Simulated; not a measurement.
# Ba4Cu2W2O12, PBE +U: a self-consistent calculation at fixed positions

Program: an electronic-structure code (development build), plane waves with its own PAW datasets. The cell matches entry 1521256 of the Crystallography Open Database, at 0.992 times its volume per atom.

## Input

Lengths are in Å, energies in eV and positions fractional. Keys for the starting density, mixing and convergence are left out.

```yaml
crystal:
  lattice:
    - [-2.77463186, 2.77463186, 4.30655856]
    - [5.54926372, -5.54926372, 8.61311711]
    - [2.77463186, 2.77463186, -4.30655856]
  atoms:
    - { symbol: Ba, position: [0.75, 0.125, 0.5] }
    - { symbol: Ba, position: [0.75, 0.625, 0.5] }
    - { symbol: Ba, position: [0.25, 0.375, 0.5] }
    - { symbol: Ba, position: [0.25, 0.875, 0.5] }
    - { symbol: Cu, position: [0.0, 0.0, 0.0], spin: 1.0 }
    - { symbol: Cu, position: [0.0, 0.5, 0.0], spin: -1.0 }
    - { symbol: W, position: [0.5, 0.25, 0.0], spin: 1.0 }
    - { symbol: W, position: [0.5, 0.75, 0.0], spin: -1.0 }
    - { symbol: O, position: [0.238, 0.136, 0.51] }
    - { symbol: O, position: [0.238, 0.636, 0.51] }
    - { symbol: O, position: [0.272, 0.381, 0.034] }
    - { symbol: O, position: [0.272, 0.881, 0.034] }
    - { symbol: O, position: [0.762, 0.364, 0.49] }
    - { symbol: O, position: [0.762, 0.864, 0.49] }
    - { symbol: O, position: [0.728, 0.119, 0.966] }
    - { symbol: O, position: [0.728, 0.619, 0.966] }
    - { symbol: O, position: [0.28, 0.14, 0.0] }
    - { symbol: O, position: [0.28, 0.64, 0.0] }
    - { symbol: O, position: [0.72, 0.36, 0.0] }
    - { symbol: O, position: [0.72, 0.86, 0.0] }
kpoints:
  mp_grid: { grid: [4, 2, 5], shift: [0.0, 0.5, 0.0] }
magnetization:
  spin_polarized: true
scf:
  occupations: { method: fermi_dirac }
hamiltonian:
  pseudopotentials: { kind: paw }
  xc: pbe
  hubbard:
    projectors: all-electron-ortho-atomic
    sites:
      - { species: Cu, l: d, u_eff: 2.78 }
      - { species: W, l: d, u_eff: 0.83 }
basis:
  ecutwfc: 420
```

## Result

- Free energy: -64639.4181 eV per cell, -3231.9709 eV per atom (its zero depends on the PAW datasets)
- Energy extrapolated to zero smearing: -64639.4165 eV per cell
- Valence electrons: 178
- k-points at the start of the run: 20
- Spin: collinear
- Total spin moment of the cell: about 0.0 μB

Electrons near each atom are the smooth valence density's integral over a sphere (radii in Å: Ba 1.40, Cu 1.40, W 1.40, O 0.95). The spheres may overlap, only waves up to 11 Å⁻¹ are summed, and the values aren't ionic charges. The spin moments are the program's own, from other spheres that don't overlap.

| Atom | Electrons | Spin moment, μB |
|---|---|---|
| Ba 1 | 7.40 | 0.00 |
| Ba 2 | 7.40 | 0.00 |
| Ba 3 | 7.40 | 0.00 |
| Ba 4 | 7.40 | 0.00 |
| Cu 5 | 18.71 | 0.63 |
| Cu 6 | 18.71 | -0.63 |
| W 7 | 13.62 | 0.00 |
| W 8 | 13.62 | 0.00 |
| O 9 | 5.74 | 0.06 |
| O 10 | 5.74 | -0.06 |
| O 11 | 5.74 | -0.05 |
| O 12 | 5.74 | 0.05 |
| O 13 | 5.74 | -0.06 |
| O 14 | 5.74 | 0.06 |
| O 15 | 5.74 | 0.05 |
| O 16 | 5.74 | -0.05 |
| O 17 | 5.76 | 0.00 |
| O 18 | 5.76 | 0.00 |
| O 19 | 5.76 | 0.00 |
| O 20 | 5.76 | 0.00 |

Long-wave Fourier components of the smooth valence density, as its integral over the cell times exp(-iG·r), in electrons:

| h k l | d, Å | Re | Im |
|---|---|---|---|
| 1 0 -1 | 4.665 | 7.61 | 0.00 |
| 0 2 -1 | 4.665 | 7.61 | 0.00 |
| 1 0 0 | 4.665 | 7.61 | 0.00 |
| 0 2 0 | 4.665 | 7.61 | 0.00 |
| 1 2 -1 | 4.307 | 51.9 | 0.00 |
| 0 0 1 | 3.924 | 49.6 | 0.00 |
| 1 -2 0 | 3.924 | 49.6 | 0.00 |
| 2 0 -1 | 2.901 | 38.1 | 0.00 |
| 1 2 -2 | 2.901 | 38.1 | 0.00 |
| 0 4 -1 | 2.901 | 38.1 | 0.00 |
| 1 2 0 | 2.901 | 38.1 | 0.00 |
| 1 -2 1 | 2.775 | 36.5 | 0.00 |
| 1 -2 -1 | 2.775 | 36.5 | 0.00 |
| 2 2 -2 | 2.550 | 22.5 | 0.00 |

This state isn't known to be the ground state.
